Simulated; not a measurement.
# CuO2Ca2Br2, r2SCAN +U: a self-consistent calculation at fixed positions

Program: an electronic-structure code (development build), plane waves with its own PAW datasets. The cell is disordered. It was generated, and needn't be a real material.

## Input

Lengths are in Å, energies in eV and positions fractional. Keys for the starting density, mixing and convergence are left out.

```yaml
crystal:
  lattice:
    - [4.734001, 0.478065, -0.040098]
    - [0.552821, 5.713564, 1.081057]
    - [-0.299541, -0.049678, 5.473714]
  atoms:
    - { symbol: Cu, position: [0.539968, 0.84907, 0.818548] }
    - { symbol: O, position: [0.364514, 0.26539, 0.710106] }
    - { symbol: O, position: [0.873014, 0.489256, 0.019233] }
    - { symbol: Ca, position: [0.834707, 0.488983, 0.518619] }
    - { symbol: Ca, position: [0.524393, 0.095206, 0.271452] }
    - { symbol: Br, position: [0.000947, 0.047949, 0.920594] }
    - { symbol: Br, position: [0.274984, 0.622641, 0.181589] }
kpoints:
  mp_grid: { grid: [4, 3, 4], shift: [0.0, 0.0, 0.5] }
magnetization:
  spin_polarized: false
scf:
  occupations: { method: fermi_dirac, width: 0.0804 }
  lower_state_search: "off"
hamiltonian:
  pseudopotentials: { kind: paw }
  xc: r2scan
  hubbard: { projectors: atomic, sites: [{ species: Cu, l: d, u_eff: 2.96 }] }
basis:
  ecutwfc: 500
```

## Result

- Free energy: -16996.2892 eV per cell, -2428.0413 eV per atom (its zero depends on the PAW datasets)
- Energy extrapolated to zero smearing: -16996.2358 eV per cell
- Valence electrons: 65
- k-points at the start of the run: 24
- Spin: not polarised

Electrons near each atom are the smooth valence density's integral over a sphere (radii in Å: Cu 1.40, O 0.95, Ca 1.40, Br 1.40). The spheres may overlap, only waves up to 11 Å⁻¹ are summed, and the values aren't ionic charges.

| Atom | Electrons |
|---|---|
| Cu 1 | 18.17 |
| O 2 | 5.44 |
| O 3 | 5.42 |
| Ca 4 | 8.32 |
| Ca 5 | 8.29 |
| Br 6 | 6.13 |
| Br 7 | 6.15 |

Eigenvalues of the Hubbard occupation matrices (for one spin):

- Cu 1 3d: 0.96 0.99 0.99 0.99 1.00

Long-wave Fourier components of the smooth valence density, as its integral over the cell times exp(-iG·r), in electrons:

| h k l | d, Å | Re | Im |
|---|---|---|---|
| 0 1 0 | 5.633 | 3.71 | 5.18 |
| 0 0 1 | 5.375 | 9.56 | 11.5 |
| 1 0 0 | 4.648 | -15.6 | 6.53 |
| 0 1 1 | 4.311 | 0.34 | 15.1 |
| 1 1 0 | 4.012 | -19.8 | -10.7 |
| 1 0 -1 | 3.703 | 1.50 | 7.44 |
| 0 1 -1 | 3.570 | 13.9 | 0.46 |
| 1 0 1 | 3.354 | -3.75 | -9.07 |
| 1 1 1 | 3.290 | 12.0 | -14.1 |
| 1 -1 0 | 3.271 | -12.6 | 4.33 |
| 1 1 -1 | 3.145 | -11.6 | 6.34 |
| 1 -1 -1 | 3.046 | 9.53 | 3.40 |
| 0 2 0 | 2.817 | 4.93 | 6.80 |
| 0 2 1 | 2.712 | -19.3 | -5.24 |

This state isn't known to be the ground state.
